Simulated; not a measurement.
# Bi2As2O8, r2SCAN: a self-consistent calculation at fixed positions

Program: an electronic-structure code (development build), plane waves with its own PAW datasets. The cell is disordered. It was generated, and needn't be a real material.

## Input

Lengths are in Å, energies in eV and positions fractional. Keys for the starting density, mixing and convergence are left out.

```yaml
crystal:
  lattice:
    - [5.769364, -0.180916, -1.707484]
    - [0.26978, 5.638509, -0.305197]
    - [-0.363766, 0.250648, 5.056521]
  atoms:
    - { symbol: Bi, position: [0.590987, 0.704414, 0.082502] }
    - { symbol: Bi, position: [0.477956, 0.209153, 0.296231] }
    - { symbol: As, position: [0.336397, 0.675534, 0.476839] }
    - { symbol: As, position: [0.743058, 0.232406, 0.908112] }
    - { symbol: O, position: [0.987986, 0.471653, 0.266965] }
    - { symbol: O, position: [0.922389, 0.313773, 0.575297] }
    - { symbol: O, position: [0.837035, 0.599058, 0.756086] }
    - { symbol: O, position: [0.96128, 0.868754, 0.013117] }
    - { symbol: O, position: [0.951647, 0.802662, 0.519007] }
    - { symbol: O, position: [0.114881, 0.037899, 0.372798] }
    - { symbol: O, position: [0.269429, 0.30225, 0.652627] }
    - { symbol: O, position: [0.206471, 0.988656, 0.787481] }
kpoints:
  mp_grid: { grid: [3, 3, 4], shift: [0.5, 0.0, 0.5] }
magnetization:
  spin_polarized: false
scf:
  occupations: { method: fermi_dirac }
  lower_state_search: "off"
hamiltonian:
  pseudopotentials: { kind: paw }
  xc: r2scan
basis:
  ecutwfc: 500
```

## Result

- Free energy: -39066.6113 eV per cell, -3255.5509 eV per atom (its zero depends on the PAW datasets)
- Energy extrapolated to zero smearing: -39066.4863 eV per cell
- Valence electrons: 108
- k-points at the start of the run: 18
- Spin: not polarised

Electrons near each atom are the smooth valence density's integral over a sphere (radii in Å: Bi 1.40, As 1.40, O 0.95). The spheres may overlap, only waves up to 11 Å⁻¹ are summed, and the values aren't ionic charges.

| Atom | Electrons |
|---|---|
| Bi 1 | 12.65 |
| Bi 2 | 12.66 |
| As 3 | 13.64 |
| As 4 | 13.65 |
| O 5 | 5.38 |
| O 6 | 5.29 |
| O 7 | 5.32 |
| O 8 | 5.33 |
| O 9 | 5.29 |
| O 10 | 5.32 |
| O 11 | 5.35 |
| O 12 | 5.30 |

Long-wave Fourier components of the smooth valence density, as its integral over the cell times exp(-iG·r), in electrons:

| h k l | d, Å | Re | Im |
|---|---|---|---|
| 0 1 0 | 5.650 | -2.26 | -1.13 |
| 1 0 0 | 5.630 | -0.56 | 2.95 |
| 0 0 1 | 4.750 | -5.87 | -2.85 |
| 1 0 -1 | 4.495 | -0.28 | 14.5 |
| 1 1 0 | 4.050 | 9.86 | -4.82 |
| 1 -1 0 | 3.929 | -2.28 | -7.04 |
| 0 1 1 | 3.642 | 9.40 | -1.57 |
| 0 1 -1 | 3.630 | 1.56 | -2.32 |
| 1 1 -1 | 3.554 | -5.05 | -8.97 |
| 1 -1 -1 | 3.482 | 0.94 | -0.44 |
| 1 0 1 | 3.127 | -8.63 | 32.6 |
| 2 0 -1 | 2.914 | 2.14 | 7.84 |
| 0 2 0 | 2.825 | -24.1 | -8.88 |
| 2 0 0 | 2.815 | 0.90 | 9.80 |

This state isn't known to be the ground state.
